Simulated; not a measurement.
# Ge4Dy4, a composed functional: a self-consistent calculation at fixed positions

Program: an electronic-structure code (development build), plane waves with its own PAW datasets. The cell is a known structure type with other elements put in, at an estimated volume. It was generated, and needn't be a real material.

## Input

Lengths are in Å, energies in eV and positions fractional. Keys for the starting density, mixing and convergence are left out.

```yaml
crystal:
  lattice:
    - [4.59031395, 0.0, 0.0]
    - [0.0, 11.1448555, 0.0]
    - [0.0, 0.0, 3.89642958]
  atoms:
    - { symbol: Ge, position: [0.106, 0.121, 0.25] }
    - { symbol: Ge, position: [0.894, 0.879, 0.75] }
    - { symbol: Ge, position: [0.606, 0.379, 0.75] }
    - { symbol: Ge, position: [0.394, 0.621, 0.25] }
    - { symbol: Dy, position: [0.503, 0.852, 0.25] }
    - { symbol: Dy, position: [0.497, 0.148, 0.75] }
    - { symbol: Dy, position: [0.003, 0.648, 0.75] }
    - { symbol: Dy, position: [0.997, 0.352, 0.25] }
kpoints:
  mp_grid: { grid: [4, 2, 5], shift: [0.5, 0.5, 0.5] }
magnetization:
  spin_polarized: false
scf:
  occupations: { method: fermi_dirac }
  lower_state_search: "off"
hamiltonian:
  pseudopotentials: { kind: paw }
  xc: { exchange: { slater: 0.74, pbe: 0.26 }, correlation: lda }
basis:
  ecutwfc: 420
```

## Result

- Free energy: -58836.0752 eV per cell, -7354.5094 eV per atom (its zero depends on the PAW datasets)
- Energy extrapolated to zero smearing: -58834.6251 eV per cell
- Valence electrons: 136
- k-points at the start of the run: 6
- Spin: not polarised

Electrons near each atom are the smooth valence density's integral over a sphere (radii in Å: Ge 1.40, Dy 1.40). The spheres may overlap, only waves up to 11 Å⁻¹ are summed, and the values aren't ionic charges.

| Atom | Electrons |
|---|---|
| Ge 1 | 13.01 |
| Ge 2 | 13.01 |
| Ge 3 | 13.01 |
| Ge 4 | 13.01 |
| Dy 5 | 18.05 |
| Dy 6 | 18.05 |
| Dy 7 | 18.05 |
| Dy 8 | 18.05 |

Long-wave Fourier components of the smooth valence density, as the integral over the cell of the density times exp(-iG·r), in electrons:

| h k l | d, Å | Re | Im |
|---|---|---|---|
| 0 2 0 | 5.572 | -17.1 | 0.00 |
| 1 1 0 | 4.244 | -10.8 | 0.00 |
| 1 -1 0 | 4.244 | -10.8 | 0.00 |
| 1 2 0 | 3.543 | -27.4 | 0.00 |
| 1 -2 0 | 3.543 | 27.4 | 0.00 |
| 0 2 1 | 3.193 | 10.4 | 0.00 |
| 0 2 -1 | 3.193 | -10.4 | 0.00 |
| 1 0 1 | 2.970 | -23.0 | 0.00 |
| 1 0 -1 | 2.970 | 23.0 | 0.00 |
| 1 3 0 | 2.888 | 26.8 | 0.00 |
| 1 -3 0 | 2.888 | 26.8 | 0.00 |
| 1 1 1 | 2.870 | -59.7 | 0.00 |
| 1 1 -1 | 2.870 | 59.7 | 0.00 |
| 1 -1 1 | 2.870 | 59.7 | 0.00 |

This state isn't known to be the ground state. Spin polarisation was switched off, and a magnetic state may lie much lower.
